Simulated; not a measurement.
# Zn2Bi2Ba2, HSE06: a self-consistent calculation at fixed positions

Program: an electronic-structure code (development build), plane waves with its own PAW datasets. The cell is a known structure type with other elements put in, at an estimated volume. It was generated, and needn't be a real material.

## Input

Lengths are in Å, energies in eV and positions fractional. Keys for the starting density, mixing and convergence are left out.

```yaml
crystal:
  lattice:
    - [4.808853, 0.0, 0.0]
    - [-2.404427, 4.164591, 0.0]
    - [0.0, 0.0, 9.737903]
  atoms:
    - { symbol: Zn, position: [0.3333, 0.6667, 0.75] }
    - { symbol: Zn, position: [0.6666, 0.3333, 0.25] }
    - { symbol: Bi, position: [0.3333, 0.6667, 0.25] }
    - { symbol: Bi, position: [0.6666, 0.3333, 0.75] }
    - { symbol: Ba, position: [0.0, 0.0, 0.0] }
    - { symbol: Ba, position: [0.0, 0.0, 0.5] }
kpoints:
  mp_grid: { grid: [3, 3, 1], shift: [0, 0, 0] }
magnetization:
  spin_polarized: false
scf:
  occupations: { method: gaussian, width: 0.0254 }
hamiltonian:
  pseudopotentials: { kind: paw }
  xc: hse06
basis:
  ecutwfc: 420
```

## Result

The hybrid ran on the mesh above. Its free energy and density were then corrected to a 4×4×2 mesh, by adding the change that a PBE run showed between the two meshes.

- Free energy: -43350.8407 eV per cell, -7225.1401 eV per atom (its zero depends on the PAW datasets)
- Valence electrons: 74
- k-points at the start of the run: 4
- Spin: not polarised

Electrons near each atom are the smooth valence density's integral over a sphere (radii in Å: Zn 1.40, Bi 1.40, Ba 1.40). The spheres may overlap, only waves up to 11 Å⁻¹ are summed, and the values aren't ionic charges.

| Atom | Electrons |
|---|---|
| Zn 1 | 11.14 |
| Zn 2 | 11.14 |
| Bi 3 | 12.96 |
| Bi 4 | 12.96 |
| Ba 5 | 7.38 |
| Ba 6 | 7.38 |

Long-wave Fourier components of the smooth valence density, as its integral over the cell times exp(-iG·r), in electrons:

| h k l | d, Å | Re | Im |
|---|---|---|---|
| 0 0 2 | 4.869 | -31.1 | 0.00 |
| 0 1 0 | 4.165 | -9.55 | 0.00 |
| 1 0 0 | 4.165 | -9.55 | -0.01 |
| 1 -1 0 | 4.165 | -9.55 | -0.01 |
| 0 1 1 | 3.829 | 0.80 | 0.00 |
| 0 1 -1 | 3.829 | -0.80 | 0.00 |
| 1 0 1 | 3.829 | -0.80 | 0.00 |
| 1 0 -1 | 3.829 | 0.80 | 0.00 |
| 1 -1 1 | 3.829 | 0.80 | 0.00 |
| 1 -1 -1 | 3.829 | -0.80 | 0.00 |
| 0 1 2 | 3.165 | 24.5 | 0.00 |
| 0 1 -2 | 3.165 | 24.5 | 0.00 |
| 1 0 2 | 3.165 | 24.5 | 0.01 |
| 1 0 -2 | 3.165 | 24.5 | 0.01 |

This state isn't known to be the ground state.
